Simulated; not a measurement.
# S2Ag2Fe2, PBE0: a self-consistent calculation at fixed positions

Program: an electronic-structure code (development build), plane waves with its own PAW datasets. The cell is a known structure type with other elements put in, at an estimated volume. It was generated, and needn't be a real material.

## Input

Lengths are in Å, energies in eV and positions fractional. Keys for the starting density, mixing and convergence are left out.

```yaml
crystal:
  lattice:
    - [2.02647427, 3.3242168, 0.0]
    - [2.02647427, -3.3242168, 0.0]
    - [0.0, 0.0, -7.97612413]
  atoms:
    - { symbol: S, position: [0.8, 0.2, 0.75] }
    - { symbol: S, position: [0.2, 0.8, 0.25] }
    - { symbol: Ag, position: [0.0, 0.0, 0.0] }
    - { symbol: Ag, position: [0.0, 0.0, 0.5] }
    - { symbol: Fe, position: [0.46, 0.54, 0.75], spin: 4.0 }
    - { symbol: Fe, position: [0.54, 0.46, 0.25], spin: 4.0 }
kpoints:
  mp_grid: { grid: [5, 5, 3], shift: [0, 0, 0] }
magnetization:
  spin_polarized: true
scf:
  occupations: { method: fermi_dirac }
hamiltonian:
  pseudopotentials: { kind: paw }
  xc: pbe0
basis:
  ecutwfc: 420
```

## Result

- Free energy: -25950.3865 eV per cell, -4325.0644 eV per atom (its zero depends on the PAW datasets)
- Energy extrapolated to zero smearing: -25950.3817 eV per cell
- Valence electrons: 82
- k-points at the start of the run: 18
- Spin: collinear
- Total spin moment of the cell: about 6.0 μB

Electrons near each atom are the smooth valence density's integral over a sphere (radii in Å: S 1.32, Ag 1.40, Fe 1.40). The spheres may overlap, only waves up to 11 Å⁻¹ are summed, and the values aren't ionic charges. The spin moments are the program's own, from other spheres that don't overlap.

| Atom | Electrons | Spin moment, μB |
|---|---|---|
| S 1 | 5.69 | 0.03 |
| S 2 | 5.69 | 0.03 |
| Ag 3 | 18.16 | 0.02 |
| Ag 4 | 18.16 | 0.02 |
| Fe 5 | 15.63 | 2.87 |
| Fe 6 | 15.63 | 2.87 |

Long-wave Fourier components of the smooth valence density, as its integral over the cell times exp(-iG·r), in electrons:

| h k l | d, Å | Re | Im |
|---|---|---|---|
| 0 0 2 | 3.988 | -3.73 | 0.00 |
| 0 1 0 | 3.461 | 5.89 | 0.00 |
| 1 0 0 | 3.461 | 5.89 | 0.00 |
| 1 -1 0 | 3.324 | 43.3 | 0.00 |
| 0 1 1 | 3.175 | -0.35 | 0.00 |
| 0 1 -1 | 3.175 | 0.35 | 0.00 |
| 1 0 1 | 3.175 | 0.35 | 0.00 |
| 1 0 -1 | 3.175 | -0.35 | 0.00 |
| 1 -1 1 | 3.068 | -14.3 | 0.00 |
| 1 -1 -1 | 3.068 | 14.3 | 0.00 |
| 0 1 2 | 2.614 | 41.7 | 0.00 |
| 0 1 -2 | 2.614 | 41.7 | 0.00 |
| 1 0 2 | 2.614 | 41.7 | 0.00 |
| 1 0 -2 | 2.614 | 41.7 | 0.00 |

This state isn't known to be the ground state. A hybrid can settle in a wrong state on a partly filled d or f shell, so these values are doubtful.
